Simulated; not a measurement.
# AuTb2Si4Al6, LDA: a self-consistent calculation at fixed positions

Program: an electronic-structure code (development build), plane waves with its own PAW datasets. The cell is strained, with displaced atoms. It was generated, and needn't be a real material.

## Input

Lengths are in Å, energies in eV and positions fractional. Keys for the starting density, mixing and convergence are left out.

```yaml
crystal:
  lattice:
    - [2.135249, 3.531485, -0.05195]
    - [-2.112523, 3.518364, -0.084942]
    - [0.125047, -2.667659, 16.668869]
  atoms:
    - { symbol: Au, position: [0.016657, 0.972782, 0.002761] }
    - { symbol: Tb, position: [0.482722, 0.45946, 0.307557] }
    - { symbol: Tb, position: [0.562251, 0.566657, 0.699284] }
    - { symbol: Si, position: [0.101366, 0.152036, 0.411417] }
    - { symbol: Si, position: [0.879069, 0.871666, 0.592583] }
    - { symbol: Al, position: [0.692888, 0.686685, 0.048655] }
    - { symbol: Al, position: [0.35241, 0.311292, 0.947704] }
    - { symbol: Al, position: [0.839592, 0.800991, 0.446522] }
    - { symbol: Al, position: [0.198506, 0.169373, 0.55843] }
    - { symbol: Si, position: [0.710468, 0.749622, 0.201021] }
    - { symbol: Si, position: [0.275211, 0.25753, 0.796103] }
    - { symbol: Al, position: [0.030368, 0.064638, 0.157356] }
    - { symbol: Al, position: [0.943937, 0.950907, 0.845271] }
kpoints:
  mp_grid: { grid: [5, 5, 1], shift: [0.5, 0.5, 0.0] }
magnetization:
  spin_polarized: false
scf:
  occupations: { method: gaussian, width: 0.0275 }
  lower_state_search: "off"
hamiltonian:
  pseudopotentials: { kind: paw }
  xc: lda
basis:
  ecutwfc: 420
```

## Result

- Free energy: -37838.6407 eV per cell, -2910.6647 eV per atom (its zero depends on the PAW datasets)
- Energy extrapolated to zero smearing: -37838.6023 eV per cell
- Valence electrons: 91
- k-points at the start of the run: 13
- Spin: not polarised

Electrons near each atom are the smooth valence density's integral over a sphere (radii in Å: Au 1.40, Tb 1.40, Si 1.40, Al 1.40). The spheres may overlap, only waves up to 11 Å⁻¹ are summed, and the values aren't ionic charges.

| Atom | Electrons |
|---|---|
| Au 1 | 18.32 |
| Tb 2 | 16.96 |
| Tb 3 | 16.96 |
| Si 4 | 3.62 |
| Si 5 | 3.59 |
| Al 6 | 2.40 |
| Al 7 | 2.33 |
| Al 8 | 2.35 |
| Al 9 | 2.31 |
| Si 10 | 3.51 |
| Si 11 | 3.52 |
| Al 12 | 2.21 |
| Al 13 | 2.18 |

Long-wave Fourier components of the smooth valence density, as its integral over the cell times exp(-iG·r), in electrons:

| h k l | d, Å | Re | Im |
|---|---|---|---|
| 0 0 1 | 16.612 | 5.26 | 0.16 |
| 0 0 2 | 8.306 | -6.54 | 0.38 |
| 0 0 3 | 5.537 | 36.6 | -2.53 |
| 0 0 4 | 4.153 | 18.7 | -1.26 |
| 1 0 0 | 3.637 | -8.30 | 2.59 |
| 1 0 -1 | 3.613 | 22.2 | -2.67 |
| 0 1 0 | 3.608 | -7.69 | 4.17 |
| 0 1 -1 | 3.606 | 25.0 | 1.47 |
| 1 1 -1 | 3.524 | -3.96 | 5.50 |
| 1 0 1 | 3.495 | 15.1 | -1.91 |
| 1 1 0 | 3.470 | 30.1 | -3.76 |
| 0 1 1 | 3.451 | 13.1 | 2.22 |
| 0 1 -2 | 3.445 | 23.1 | 2.50 |
| 1 0 -2 | 3.433 | 26.1 | -2.43 |

This state isn't known to be the ground state.
